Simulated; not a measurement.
# H8Ru2Mg4, r2SCAN: a self-consistent calculation at fixed positions

Program: an electronic-structure code (development build), plane waves with its own PAW datasets. The cell matches entry 1539834 of the Crystallography Open Database, at 1.010 times its volume per atom.

## Input

Lengths are in Å, energies in eV and positions fractional. Keys for the starting density, mixing and convergence are left out.

```yaml
crystal:
  lattice:
    - [3.496689, 4.198434, 0.0]
    - [3.496689, -4.198434, 0.0]
    - [0.0, 0.0, -4.815409]
  atoms:
    - { symbol: H, position: [0.277, 0.723, 0.515] }
    - { symbol: H, position: [0.723, 0.277, 0.015] }
    - { symbol: H, position: [0.723, 0.277, 0.485] }
    - { symbol: H, position: [0.277, 0.723, 0.985] }
    - { symbol: Ru, position: [0.135, 0.865, 0.75] }
    - { symbol: Ru, position: [0.865, 0.135, 0.25] }
    - { symbol: H, position: [0.8779, 0.6541, 0.75] }
    - { symbol: H, position: [0.1221, 0.3459, 0.25] }
    - { symbol: H, position: [0.6541, 0.8779, 0.25] }
    - { symbol: H, position: [0.3459, 0.1221, 0.75] }
    - { symbol: Mg, position: [0.649, 0.931, 0.75] }
    - { symbol: Mg, position: [0.351, 0.069, 0.25] }
    - { symbol: Mg, position: [0.931, 0.649, 0.25] }
    - { symbol: Mg, position: [0.069, 0.351, 0.75] }
kpoints:
  mp_grid: { grid: [4, 4, 4], shift: [0.5, 0.5, 0.5] }
magnetization:
  spin_polarized: false
scf:
  occupations: { method: cold, width: 0.0212 }
  lower_state_search: "off"
hamiltonian:
  pseudopotentials: { kind: paw }
  xc: r2scan
basis:
  ecutwfc: 500
```

## Result

- Free energy: -19620.0987 eV per cell, -1401.4356 eV per atom (its zero depends on the PAW datasets)
- Energy extrapolated to zero smearing: -19620.0987 eV per cell
- Valence electrons: 80
- k-points at the start of the run: 12
- Spin: not polarised

Electrons near each atom are the smooth valence density's integral over a sphere (radii in Å: H 0.66, Ru 1.40, Mg 1.40). The spheres may overlap, only waves up to 11 Å⁻¹ are summed, and the values aren't ionic charges.

| Atom | Electrons |
|---|---|
| H 1 | 0.72 |
| H 2 | 0.72 |
| H 3 | 0.72 |
| H 4 | 0.72 |
| Ru 5 | 15.75 |
| Ru 6 | 15.75 |
| H 7 | 0.74 |
| H 8 | 0.74 |
| H 9 | 0.74 |
| H 10 | 0.74 |
| Mg 11 | 9.04 |
| Mg 12 | 9.04 |
| Mg 13 | 9.04 |
| Mg 14 | 9.04 |

Long-wave Fourier components of the smooth valence density, as the integral over the cell of the density times exp(-iG·r), in electrons:

| h k l | d, Å | Re | Im |
|---|---|---|---|
| 0 1 0 | 5.374 | 23.4 | 0.00 |
| 1 0 0 | 5.374 | 23.4 | 0.00 |
| 1 -1 0 | 4.198 | -12.2 | 0.00 |
| 0 1 1 | 3.586 | -11.4 | 0.00 |
| 0 1 -1 | 3.586 | 11.4 | 0.00 |
| 1 0 1 | 3.586 | 11.4 | 0.00 |
| 1 0 -1 | 3.586 | -11.4 | 0.00 |
| 1 1 0 | 3.497 | -4.35 | 0.00 |
| 1 -1 1 | 3.164 | -5.54 | 0.00 |
| 1 -1 -1 | 3.164 | 5.54 | 0.00 |
| 0 2 0 | 2.687 | -0.27 | 0.00 |
| 2 0 0 | 2.687 | -0.27 | 0.00 |
| 1 -2 0 | 2.599 | -18.5 | 0.00 |
| 2 -1 0 | 2.599 | -18.5 | 0.00 |

This state isn't known to be the ground state.
